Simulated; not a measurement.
# In4Se6, BLYP with spin-orbit coupling: a self-consistent calculation at fixed positions

Program: an electronic-structure code (development build), plane waves with its own PAW datasets. The cell is a known structure type with other elements put in, then strained and with its atoms displaced. It was generated, and needn't be a real material.

## Input

Lengths are in Å, energies in eV and positions fractional. Keys for the starting density, mixing and convergence are left out.

```yaml
crystal:
  lattice:
    - [6.685067, 0.000941, -0.025848]
    - [-3.341719, 5.84631, 0.212431]
    - [-3.365335, 2.154096, 6.229302]
  atoms:
    - { symbol: In, position: [0.342226, 0.638007, 0.06113] }
    - { symbol: In, position: [0.146712, 0.849134, 0.435721] }
    - { symbol: In, position: [0.641711, 0.356676, 0.927025] }
    - { symbol: In, position: [0.85205, 0.145268, 0.574339] }
    - { symbol: Se, position: [0.560144, 0.755942, 0.747645] }
    - { symbol: Se, position: [0.241418, 0.066623, 0.737759] }
    - { symbol: Se, position: [0.953506, 0.443848, 0.759998] }
    - { symbol: Se, position: [0.426135, 0.232693, 0.248241] }
    - { symbol: Se, position: [0.748964, 0.945401, 0.24386] }
    - { symbol: Se, position: [0.054464, 0.579907, 0.235698] }
kpoints:
  mp_grid: { grid: [3, 4, 3], shift: [0.0, 0.0, 0.0] }
magnetization:
  noncollinear: true
  spin_orbit: true
scf:
  occupations: { method: fermi_dirac }
hamiltonian:
  pseudopotentials: { kind: paw_fr }
  xc: blyp
basis:
  ecutwfc: 420
```

## Result

- Free energy: -55347.7129 eV per cell, -5534.7713 eV per atom (its zero depends on the PAW datasets)
- Energy extrapolated to zero smearing: -55347.7004 eV per cell
- Valence electrons: 148
- k-points at the start of the run: 19
- Spin: spinor wavefunctions, with every site's spin moment under 0.01 μB

Electrons near each atom are the smooth valence density's integral over a sphere (radii in Å: In 1.40, Se 1.40). The spheres may overlap, only waves up to 11 Å⁻¹ are summed, and the values aren't ionic charges.

| Atom | Electrons |
|---|---|
| In 1 | 11.49 |
| In 2 | 11.57 |
| In 3 | 11.50 |
| In 4 | 11.52 |
| Se 5 | 15.19 |
| Se 6 | 15.14 |
| Se 7 | 15.15 |
| Se 8 | 15.18 |
| Se 9 | 15.09 |
| Se 10 | 15.14 |

Long-wave Fourier components of the smooth valence density, as its integral over the cell times exp(-iG·r), in electrons:

| h k l | d, Å | Re | Im |
|---|---|---|---|
| 0 0 1 | 6.139 | 1.71 | 1.32 |
| 1 -1 -1 | 5.596 | 2.03 | -0.10 |
| 1 0 0 | 5.578 | 2.03 | -2.36 |
| 0 1 0 | 5.459 | 1.87 | 1.01 |
| 0 1 1 | 5.088 | -17.8 | -1.94 |
| 1 0 -1 | 4.851 | -14.0 | 0.50 |
| 1 -1 0 | 4.821 | -17.8 | -0.64 |
| 1 -1 -2 | 3.679 | -24.2 | 0.97 |
| 1 0 1 | 3.655 | -21.8 | 0.77 |
| 0 1 -1 | 3.502 | -26.9 | 2.04 |
| 1 1 0 | 3.364 | -3.53 | 2.36 |
| 1 -2 -1 | 3.362 | -0.72 | -2.02 |
| 2 -1 -1 | 3.342 | 0.19 | 0.06 |
| 0 1 2 | 3.215 | -2.20 | -2.42 |

This state isn't known to be the ground state.
